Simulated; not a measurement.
# Ba2Sb2Li2, PBE with spin-orbit coupling: a self-consistent calculation at fixed positions

Program: an electronic-structure code (development build), plane waves with its own PAW datasets. The cell matches entry 2200086 of the Crystallography Open Database, at 1.042 times its volume per atom.

## Input

Lengths are in Å, energies in eV and positions fractional. Keys for the starting density, mixing and convergence are left out.

```yaml
crystal:
  lattice:
    - [4.965097, 0.0, 0.0]
    - [-2.482549, 4.299905, 0.0]
    - [0.0, 0.0, 9.137109]
  atoms:
    - { symbol: Ba, position: [0.0, 0.0, 0.0] }
    - { symbol: Ba, position: [0.0, 0.0, 0.5] }
    - { symbol: Sb, position: [0.6667, 0.3333, 0.25] }
    - { symbol: Sb, position: [0.3334, 0.6667, 0.75] }
    - { symbol: Li, position: [0.3333, 0.6667, 0.25] }
    - { symbol: Li, position: [0.6666, 0.3333, 0.75] }
kpoints:
  mp_grid: { grid: [4, 4, 2], shift: [0.0, 0.0, 0.0] }
magnetization:
  noncollinear: true
  spin_orbit: true
scf:
  occupations: { method: fermi_dirac }
hamiltonian:
  pseudopotentials: { kind: paw_fr }
  xc: pbe
basis:
  ecutwfc: 420
```

## Result

- Free energy: -25297.5495 eV per cell, -4216.2583 eV per atom (its zero depends on the PAW datasets)
- Energy extrapolated to zero smearing: -25297.5455 eV per cell
- Valence electrons: 56
- k-points at the start of the run: 14
- Spin: spinor wavefunctions, with every site's spin moment under 0.01 μB

Electrons near each atom are the smooth valence density's integral over a sphere (radii in Å: Ba 1.40, Sb 1.40, Li 1.40). The spheres may overlap, only waves up to 11 Å⁻¹ are summed, and the values aren't ionic charges.

| Atom | Electrons |
|---|---|
| Ba 1 | 7.34 |
| Ba 2 | 7.34 |
| Sb 3 | 13.17 |
| Sb 4 | 13.17 |
| Li 5 | 2.60 |
| Li 6 | 2.60 |

Long-wave Fourier components of the smooth valence density, as its integral over the cell times exp(-iG·r), in electrons:

| h k l | d, Å | Re | Im |
|---|---|---|---|
| 0 0 2 | 4.569 | -16.3 | 0.00 |
| 0 1 0 | 4.300 | -2.47 | 0.00 |
| 1 0 0 | 4.300 | -2.48 | 0.00 |
| 1 -1 0 | 4.300 | -2.48 | 0.00 |
| 0 1 1 | 3.891 | -15.1 | 0.00 |
| 0 1 -1 | 3.891 | 15.1 | 0.00 |
| 1 0 1 | 3.891 | 15.1 | -0.01 |
| 1 0 -1 | 3.891 | -15.1 | 0.01 |
| 1 -1 1 | 3.891 | -15.1 | 0.01 |
| 1 -1 -1 | 3.891 | 15.1 | -0.01 |
| 0 1 2 | 3.131 | 18.5 | 0.00 |
| 0 1 -2 | 3.131 | 18.5 | 0.00 |
| 1 0 2 | 3.131 | 18.5 | 0.00 |
| 1 0 -2 | 3.131 | 18.5 | 0.00 |

This state isn't known to be the ground state.
